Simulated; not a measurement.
# Ag4Na2, r2SCAN: a self-consistent calculation at fixed positions

Program: an electronic-structure code (development build), plane waves with its own PAW datasets. The cell is strained, with displaced atoms. It was generated, and needn't be a real material.

## Input

Lengths are in Å, energies in eV and positions fractional. Keys for the starting density, mixing and convergence are left out.

```yaml
crystal:
  lattice:
    - [-7.0e-05, 4.003824, 3.99975]
    - [3.997909, 0.001878, 3.997802]
    - [3.999272, 4.003239, 0.000516]
  atoms:
    - { symbol: Ag, position: [0.627225, 0.60783, 0.617008] }
    - { symbol: Ag, position: [0.166255, 0.613262, 0.5842] }
    - { symbol: Ag, position: [0.633075, 0.631704, 0.109345] }
    - { symbol: Ag, position: [0.620835, 0.139769, 0.617638] }
    - { symbol: Na, position: [0.996545, 0.020376, 0.991722] }
    - { symbol: Na, position: [0.268098, 0.263981, 0.22951] }
kpoints:
  mp_grid: { grid: [4, 4, 4], shift: [0.5, 0.0, 0.5] }
magnetization:
  spin_polarized: false
scf:
  occupations: { method: gaussian, width: 0.2054 }
  lower_state_search: "off"
hamiltonian:
  pseudopotentials: { kind: paw }
  xc: r2scan
basis:
  ecutwfc: 500
```

## Result

- Free energy: -33393.1396 eV per cell, -5565.5233 eV per atom (its zero depends on the PAW datasets)
- Energy extrapolated to zero smearing: -33393.1200 eV per cell
- Valence electrons: 94
- k-points at the start of the run: 32
- Spin: not polarised

Electrons near each atom are the smooth valence density's integral over a sphere (radii in Å: Ag 1.40, Na 1.40). The spheres may overlap, only waves up to 11 Å⁻¹ are summed, and the values aren't ionic charges.

| Atom | Electrons |
|---|---|
| Ag 1 | 18.10 |
| Ag 2 | 18.12 |
| Ag 3 | 18.10 |
| Ag 4 | 18.11 |
| Na 5 | 8.25 |
| Na 6 | 8.27 |

Long-wave Fourier components of the smooth valence density, as its integral over the cell times exp(-iG·r), in electrons:

| h k l | d, Å | Re | Im |
|---|---|---|---|
| 1 0 0 | 4.620 | -18.4 | 12.9 |
| 1 1 1 | 4.620 | -15.3 | -14.3 |
| 0 0 1 | 4.619 | -16.2 | 12.0 |
| 0 1 0 | 4.617 | -18.0 | 11.1 |
| 1 0 1 | 4.003 | 0.93 | 0.46 |
| 0 1 1 | 3.999 | 7.05 | 0.10 |
| 1 1 0 | 3.998 | 3.87 | 0.53 |
| 2 1 1 | 2.830 | 13.2 | -1.19 |
| 1 1 2 | 2.829 | 12.6 | 0.96 |
| 1 -1 0 | 2.828 | 13.5 | 1.74 |
| 0 1 -1 | 2.828 | 12.7 | -0.68 |
| 1 0 -1 | 2.828 | 14.5 | 4.98 |
| 1 2 1 | 2.827 | 13.1 | -2.55 |
| 2 1 2 | 2.414 | 22.1 | -18.7 |

This state isn't known to be the ground state.
